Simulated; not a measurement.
# BeCo, PBE: a self-consistent calculation at fixed positions

Program: an electronic-structure code (development build), plane waves with its own PAW datasets. The cell matches entry 9008806 of the Crystallography Open Database, at 1.024 times its volume per atom.

## Input

Lengths are in Å, energies in eV and positions fractional. Keys for the starting density, mixing and convergence are left out.

```yaml
crystal:
  lattice:
    - [2.627026, 0.0, 0.0]
    - [0.0, 2.627026, 0.0]
    - [0.0, 0.0, 2.627026]
  atoms:
    - { symbol: Be, position: [0.0, 0.0, 0.0] }
    - { symbol: Co, position: [0.5, 0.5, 0.5] }
kpoints:
  mp_grid: { grid: [7, 7, 7], shift: [0.5, 0.5, 0.5] }
magnetization:
  spin_polarized: false
scf:
  occupations: { method: fermi_dirac }
  lower_state_search: "off"
hamiltonian:
  pseudopotentials: { kind: paw }
  xc: pbe
basis:
  ecutwfc: 420
```

## Result

- Free energy: -5219.5078 eV per cell, -2609.7539 eV per atom (its zero depends on the PAW datasets)
- Energy extrapolated to zero smearing: -5219.4620 eV per cell
- Valence electrons: 19
- k-points at the start of the run: 20
- Spin: not polarised

Electrons near each atom are the smooth valence density's integral over a sphere (radii in Å: Be 1.31, Co 1.39). The spheres may overlap, only waves up to 11 Å⁻¹ are summed, and the values aren't ionic charges.

| Atom | Electrons |
|---|---|
| Be 1 | 2.46 |
| Co 2 | 17.20 |

Long-wave Fourier components of the smooth valence density, as its integral over the cell times exp(-iG·r), in electrons:

| h k l | d, Å | Re | Im |
|---|---|---|---|
| 0 0 1 | 2.627 | -11.3 | 0.00 |
| 0 1 0 | 2.627 | -11.3 | 0.00 |
| 1 0 0 | 2.627 | -11.3 | 0.00 |
| 0 1 1 | 1.858 | 8.90 | 0.00 |
| 0 1 -1 | 1.858 | 8.90 | 0.00 |
| 1 0 1 | 1.858 | 8.90 | 0.00 |
| 1 0 -1 | 1.858 | 8.90 | 0.00 |
| 1 1 0 | 1.858 | 8.90 | 0.00 |
| 1 -1 0 | 1.858 | 8.90 | 0.00 |
| 1 1 1 | 1.517 | -7.25 | 0.00 |
| 1 1 -1 | 1.517 | -7.25 | 0.00 |
| 1 -1 1 | 1.517 | -7.25 | 0.00 |
| 1 -1 -1 | 1.517 | -7.25 | 0.00 |
| 0 0 2 | 1.313 | 5.81 | 0.00 |

This state isn't known to be the ground state.
